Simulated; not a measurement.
# SrGaHSi, PBE: a self-consistent calculation at fixed positions

Program: an electronic-structure code (development build), plane waves with its own PAW datasets. The cell is a slab in vacuum. It was generated, and needn't be a real material.

## Input

Lengths are in Å, energies in eV and positions fractional. Keys for the starting density, mixing and convergence are left out.

```yaml
crystal:
  lattice:
    - [6.450189, 0.0, 0.0]
    - [-1.368116, 3.898134, 0.0]
    - [0.0, 0.0, 13.273902]
  atoms:
    - { symbol: Sr, position: [0.798517, 0.201487, 0.137739] }
    - { symbol: Ga, position: [0.257611, 0.915165, 0.18289] }
    - { symbol: H, position: [0.838296, 0.720596, 0.038212] }
    - { symbol: Si, position: [0.30163, 0.445681, 0.084939] }
kpoints:
  mp_grid: { grid: [3, 5, 1], shift: [0.5, 0.0, 0.0] }
magnetization:
  spin_polarized: false
scf:
  occupations: { method: methfessel_paxton, width: 0.0396 }
  lower_state_search: "off"
hamiltonian:
  pseudopotentials: { kind: paw }
  xc: pbe
basis:
  ecutwfc: 420
```

## Result

- Free energy: -7977.3526 eV per cell, -1994.3381 eV per atom (its zero depends on the PAW datasets)
- Energy extrapolated to zero smearing: -7977.3526 eV per cell
- Valence electrons: 28
- k-points at the start of the run: 8
- Spin: not polarised

Electrons near each atom are the smooth valence density's integral over a sphere (radii in Å: Sr 1.40, Ga 1.40, H 0.66, Si 1.40). The spheres may overlap, only waves up to 11 Å⁻¹ are summed, and the values aren't ionic charges.

| Atom | Electrons |
|---|---|
| Sr 1 | 7.99 |
| Ga 2 | 11.93 |
| H 3 | 0.60 |
| Si 4 | 3.02 |

Long-wave Fourier components of the smooth valence density, as the integral over the cell of the density times exp(-iG·r), in electrons:

| h k l | d, Å | Re | Im |
|---|---|---|---|
| 0 0 1 | 13.274 | 15.6 | -20.9 |
| 0 0 2 | 6.637 | -6.73 | -20.2 |
| 1 0 0 | 6.086 | 1.39 | -6.28 |
| 1 0 1 | 5.532 | -5.25 | -2.27 |
| 1 0 -1 | 5.532 | 7.34 | -0.60 |
| 1 0 2 | 4.486 | -3.08 | 4.85 |
| 1 0 -2 | 4.486 | 3.54 | 7.20 |
| 0 0 3 | 4.425 | -15.5 | -3.17 |
| 1 -1 0 | 3.926 | -8.57 | -4.33 |
| 0 1 0 | 3.898 | 8.60 | -0.07 |
| 1 -1 1 | 3.764 | -8.29 | 7.09 |
| 1 -1 -1 | 3.764 | 0.84 | -8.66 |
| 0 1 1 | 3.740 | 3.53 | -9.27 |
| 0 1 -1 | 3.740 | 2.70 | 7.26 |

This state isn't known to be the ground state.
